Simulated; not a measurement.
# N2Cr2, r2SCAN +U: a self-consistent calculation at fixed positions

Program: an electronic-structure code (development build), plane waves with its own PAW datasets. The cell is a known structure type with other elements put in, at an estimated volume. It was generated, and needn't be a real material.

## Input

Lengths are in Å, energies in eV and positions fractional. Keys for the starting density, mixing and convergence are left out.

```yaml
crystal:
  lattice:
    - [0.0, 4.330958, 4.330958]
    - [2.165479, 0.0, 2.165479]
    - [2.165479, 2.165479, 0.0]
  atoms:
    - { symbol: "N", position: [0.0, 0.0, 0.0] }
    - { symbol: "N", position: [0.5, 0.0, 0.0] }
    - { symbol: Cr, position: [0.25, 0.5, 0.5], spin: -3.0 }
    - { symbol: Cr, position: [0.75, 0.5, 0.5], spin: 3.0 }
kpoints:
  mp_grid: { grid: [4, 7, 7], shift: [0.0, 0.5, 0.5] }
magnetization:
  spin_polarized: true
scf:
  occupations: { method: fermi_dirac }
hamiltonian:
  pseudopotentials: { kind: paw }
  xc: r2scan
  hubbard:
    projectors: atomic
    sites: [{ species: Cr, l: d, u: 5.12, j: 0.67 }]
basis:
  ecutwfc: 500
```

## Result

- Free energy: -7531.8685 eV per cell, -1882.9671 eV per atom (its zero depends on the PAW datasets)
- Energy extrapolated to zero smearing: -7531.8682 eV per cell
- Valence electrons: 38
- k-points at the start of the run: 60
- Spin: collinear
- Total spin moment of the cell: about 0.0 μB

Electrons near each atom are the smooth valence density's integral over a sphere (radii in Å: N 1.02, Cr 1.40). The spheres may overlap, only waves up to 11 Å⁻¹ are summed, and the values aren't ionic charges. The spin moments are the program's own, from other spheres that don't overlap.

| Atom | Electrons | Spin moment, μB |
|---|---|---|
| N 1 | 4.95 | 0.00 |
| N 2 | 4.95 | 0.00 |
| Cr 3 | 13.45 | -2.69 |
| Cr 4 | 13.45 | 2.69 |

Long-wave Fourier components of the smooth valence density, as its integral over the cell times exp(-iG·r), in electrons:

| h k l | d, Å | Re | Im |
|---|---|---|---|
| 0 1 0 | 2.501 | -10.5 | 0.00 |
| 2 0 0 | 2.501 | -10.5 | 0.00 |
| 2 1 1 | 2.501 | -10.5 | 0.00 |
| 0 0 1 | 2.501 | -10.5 | 0.00 |
| 0 1 1 | 2.166 | 19.1 | 0.00 |
| 2 0 1 | 2.166 | 19.1 | 0.00 |
| 2 1 0 | 2.166 | 19.1 | 0.00 |
| 2 2 1 | 1.531 | 11.5 | 0.00 |
| 4 1 1 | 1.531 | 11.5 | 0.00 |
| 0 1 -1 | 1.531 | 11.5 | 0.00 |
| 2 0 -1 | 1.531 | 11.5 | 0.00 |
| 2 1 2 | 1.531 | 11.5 | 0.00 |
| 2 -1 0 | 1.531 | 11.5 | 0.00 |
| 2 1 -1 | 1.306 | -5.70 | 0.00 |

This state isn't known to be the ground state.
